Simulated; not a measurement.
# Ir4Rb4Mn2, r2SCAN: a self-consistent calculation at fixed positions

Program: an electronic-structure code (development build), plane waves with its own PAW datasets. The cell is a known structure type with other elements put in, at an estimated volume. It was generated, and needn't be a real material.

## Input

Lengths are in Å, energies in eV and positions fractional. Keys for the starting density, mixing and convergence are left out.

```yaml
crystal:
  lattice:
    - [0.0, 0.0, 6.499309]
    - [7.12267, 0.0, 0.0]
    - [3.561335, 6.768255, -3.249654]
  atoms:
    - { symbol: Ir, position: [0.8948, 0.2984, 0.7896] }
    - { symbol: Ir, position: [0.1052, 0.7016, 0.2104] }
    - { symbol: Ir, position: [0.6052, 0.088, 0.2104] }
    - { symbol: Ir, position: [0.3948, 0.912, 0.7896] }
    - { symbol: Rb, position: [0.1451, 0.1845, 0.2902] }
    - { symbol: Rb, position: [0.8549, 0.8155, 0.7098] }
    - { symbol: Rb, position: [0.3549, 0.4747, 0.7098] }
    - { symbol: Rb, position: [0.6451, 0.5253, 0.2902] }
    - { symbol: Mn, position: [0.25, 0.0, 0.0] }
    - { symbol: Mn, position: [0.75, 0.0, 0.0] }
kpoints:
  mp_grid: { grid: [3, 3, 3], shift: [0.0, 0.0, 0.5] }
magnetization:
  spin_polarized: false
scf:
  occupations: { method: fermi_dirac }
  lower_state_search: "off"
hamiltonian:
  pseudopotentials: { kind: paw }
  xc: r2scan
basis:
  ecutwfc: 500
```

## Result

- Free energy: -68701.6640 eV per cell, -6870.1664 eV per atom (its zero depends on the PAW datasets)
- Energy extrapolated to zero smearing: -68701.3860 eV per cell
- Valence electrons: 134
- k-points at the start of the run: 8
- Spin: not polarised

Electrons near each atom are the smooth valence density's integral over a sphere (radii in Å: Ir 1.40, Rb 1.40, Mn 1.40). The spheres may overlap, only waves up to 11 Å⁻¹ are summed, and the values aren't ionic charges.

| Atom | Electrons |
|---|---|
| Ir 1 | 15.77 |
| Ir 2 | 15.77 |
| Ir 3 | 15.77 |
| Ir 4 | 15.77 |
| Rb 5 | 7.49 |
| Rb 6 | 7.49 |
| Rb 7 | 7.49 |
| Rb 8 | 7.49 |
| Mn 9 | 14.30 |
| Mn 10 | 14.30 |

Long-wave Fourier components of the smooth valence density, as its integral over the cell times exp(-iG·r), in electrons:

| h k l | d, Å | Re | Im |
|---|---|---|---|
| 0 0 1 | 6.768 | 35.4 | 0.00 |
| 0 1 0 | 6.303 | 35.4 | 0.00 |
| 0 1 1 | 6.303 | 35.4 | 0.00 |
| 1 1 1 | 3.916 | 26.1 | 0.00 |
| 1 1 -1 | 3.916 | -26.1 | 0.00 |
| 1 -1 -2 | 3.916 | 26.1 | 0.00 |
| 1 -1 0 | 3.916 | -26.1 | 0.00 |
| 0 1 2 | 3.812 | 25.5 | 0.00 |
| 0 1 -1 | 3.812 | 25.5 | 0.00 |
| 0 2 1 | 3.561 | -22.9 | 0.00 |
| 0 0 2 | 3.384 | -33.5 | 0.00 |
| 2 0 -1 | 3.250 | 40.0 | 0.00 |
| 0 2 0 | 3.152 | 15.4 | 0.00 |
| 0 2 2 | 3.152 | 15.4 | 0.00 |

This state isn't known to be the ground state.
